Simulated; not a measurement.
# C6Tl4Zr3, a composed functional: a self-consistent calculation at fixed positions

Program: an electronic-structure code (development build), plane waves with its own PAW datasets. The cell is a known structure type with other elements put in, then strained and with its atoms displaced. It was generated, and needn't be a real material.

## Input

Lengths are in Å, energies in eV and positions fractional. Keys for the starting density, mixing and convergence are left out.

```yaml
crystal:
  lattice:
    - [1.848487, 3.273519, 0.057411]
    - [-1.862427, 3.281568, 0.019225]
    - [0.19253, -1.967334, 18.573371]
  atoms:
    - { symbol: C, position: [0.00449, 0.001067, 0.000734] }
    - { symbol: Tl, position: [0.552933, 0.52666, 0.608876] }
    - { symbol: C, position: [0.38305, 0.3924, 0.161976] }
    - { symbol: Zr, position: [0.911086, 0.917168, 0.75137] }
    - { symbol: C, position: [0.225781, 0.205934, 0.656553] }
    - { symbol: Tl, position: [0.448981, 0.442483, 0.339776] }
    - { symbol: C, position: [0.607123, 0.61071, 0.829567] }
    - { symbol: C, position: [0.504539, 0.498009, 0.493045] }
    - { symbol: Tl, position: [0.061182, 0.072646, 0.218218] }
    - { symbol: C, position: [0.104483, 0.11332, 0.336659] }
    - { symbol: Tl, position: [0.157253, 0.151356, 0.462765] }
    - { symbol: Zr, position: [0.30495, 0.30789, 0.914551] }
    - { symbol: Zr, position: [0.696365, 0.689342, 0.079101] }
kpoints:
  mp_grid: { grid: [6, 6, 1], shift: [0.5, 0.0, 0.5] }
magnetization:
  spin_polarized: false
scf:
  occupations: { method: fermi_dirac }
  lower_state_search: "off"
hamiltonian:
  pseudopotentials: { kind: paw }
  xc: { exchange: r2scan, correlation: pbe }
basis:
  ecutwfc: 500
```

## Result

- Free energy: -59909.8130 eV per cell, -4608.4472 eV per atom (its zero depends on the PAW datasets)
- Energy extrapolated to zero smearing: -59909.7731 eV per cell
- Valence electrons: 112
- k-points at the start of the run: 18
- Spin: not polarised

Electrons near each atom are the smooth valence density's integral over a sphere (radii in Å: C 1.06, Tl 1.40, Zr 1.40). The spheres may overlap, only waves up to 11 Å⁻¹ are summed, and the values aren't ionic charges.

| Atom | Electrons |
|---|---|
| C 1 | 3.46 |
| Tl 2 | 11.51 |
| C 3 | 3.55 |
| Zr 4 | 9.58 |
| C 5 | 3.53 |
| Tl 6 | 11.65 |
| C 7 | 3.47 |
| C 8 | 3.73 |
| Tl 9 | 11.48 |
| C 10 | 3.89 |
| Tl 11 | 11.58 |
| Zr 12 | 9.56 |
| Zr 13 | 9.61 |

Long-wave Fourier components of the smooth valence density, as its integral over the cell times exp(-iG·r), in electrons:

| h k l | d, Å | Re | Im |
|---|---|---|---|
| 0 0 1 | 18.592 | -6.35 | -6.18 |
| 0 0 2 | 9.296 | -2.16 | 0.41 |
| 0 0 3 | 6.197 | 1.47 | -0.05 |
| 0 0 4 | 4.648 | -3.03 | 2.25 |
| 0 0 5 | 3.718 | -1.50 | -1.23 |
| 1 1 -1 | 3.267 | -4.04 | 12.7 |
| 1 1 0 | 3.263 | 12.5 | -9.76 |
| 0 1 0 | 3.229 | -3.78 | -12.0 |
| 1 0 0 | 3.222 | -3.50 | -9.95 |
| 0 1 -1 | 3.216 | 11.5 | 9.93 |
| 1 0 -1 | 3.190 | 12.1 | 9.37 |
| 1 1 -2 | 3.173 | -2.33 | -6.22 |
| 1 1 1 | 3.164 | -18.1 | 3.10 |
| 1 0 1 | 3.160 | -2.34 | 4.40 |

This state isn't known to be the ground state.
